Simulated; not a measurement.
# PrO3Ba, r2SCAN +U: a self-consistent calculation at fixed positions

Program: an electronic-structure code (development build), plane waves with its own PAW datasets. The cell is a known structure type with other elements put in, at an estimated volume. It was generated, and needn't be a real material.

## Input

Lengths are in Å, energies in eV and positions fractional. Keys for the starting density, mixing and convergence are left out.

```yaml
crystal:
  lattice:
    - [4.56615767, 0.0, 0.0]
    - [0.0, 4.56615767, 0.0]
    - [0.0, 0.0, 4.56615767]
  atoms:
    - { symbol: Pr, position: [0.0, 0.0, 0.0], spin: 1.0 }
    - { symbol: O, position: [0.5, 0.0, 0.0] }
    - { symbol: O, position: [0.0, 0.5, 0.0] }
    - { symbol: O, position: [0.0, 0.0, 0.5] }
    - { symbol: Ba, position: [0.5, 0.5, 0.5] }
kpoints:
  mp_grid: { grid: [4, 4, 4], shift: [0.0, 0.0, 0.0] }
magnetization:
  spin_polarized: true
scf:
  occupations: { method: fermi_dirac }
  lower_state_search: "off"
hamiltonian:
  pseudopotentials: { kind: paw }
  xc: r2scan
  hubbard:
    projectors: all-electron-ortho-atomic
    sites: [{ species: Pr, l: f, u_eff: 5.67 }]
basis:
  ecutwfc: 500
```

## Result

- Free energy: -14624.9298 eV per cell, -2924.9860 eV per atom (its zero depends on the PAW datasets)
- Energy extrapolated to zero smearing: -14624.9297 eV per cell
- Valence electrons: 41
- k-points at the start of the run: 10
- Spin: collinear
- Total spin moment of the cell: about 1.0 μB

Electrons near each atom are the smooth valence density's integral over a sphere (radii in Å: Pr 1.40, O 0.95, Ba 1.40). The spheres may overlap, only waves up to 11 Å⁻¹ are summed, and the values aren't ionic charges. The spin moments are the program's own, from other spheres that don't overlap.

| Atom | Electrons | Spin moment, μB |
|---|---|---|
| Pr 1 | 10.42 | 1.17 |
| O 2 | 5.64 | -0.09 |
| O 3 | 5.64 | -0.09 |
| O 4 | 5.64 | -0.09 |
| Ba 5 | 7.26 | 0.00 |

Eigenvalues of the Hubbard occupation matrices (spin up; spin down):

- Pr 1 4f: 0.02 0.02 0.02 0.14 0.14 0.14 1.00; 0.00 0.02 0.02 0.02 0.06 0.06 0.06

Long-wave Fourier components of the smooth valence density, as the integral over the cell of the density times exp(-iG·r), in electrons:

| h k l | d, Å | Re | Im |
|---|---|---|---|
| 0 0 1 | 4.566 | 8.10 | 0.00 |
| 0 1 0 | 4.566 | 8.10 | 0.00 |
| 1 0 0 | 4.566 | 8.10 | 0.00 |
| 0 1 1 | 3.229 | 5.06 | 0.00 |
| 0 1 -1 | 3.229 | 5.06 | 0.00 |
| 1 0 1 | 3.229 | 5.06 | 0.00 |
| 1 0 -1 | 3.229 | 5.06 | 0.00 |
| 1 1 0 | 3.229 | 5.06 | 0.00 |
| 1 -1 0 | 3.229 | 5.06 | 0.00 |
| 1 1 1 | 2.636 | -10.6 | 0.00 |
| 1 1 -1 | 2.636 | -10.6 | 0.00 |
| 1 -1 1 | 2.636 | -10.6 | 0.00 |
| 1 -1 -1 | 2.636 | -10.6 | 0.00 |
| 0 0 2 | 2.283 | 15.8 | 0.00 |

This state isn't known to be the ground state. An open f shell has many self-consistent states, and a run often ends in a higher one.
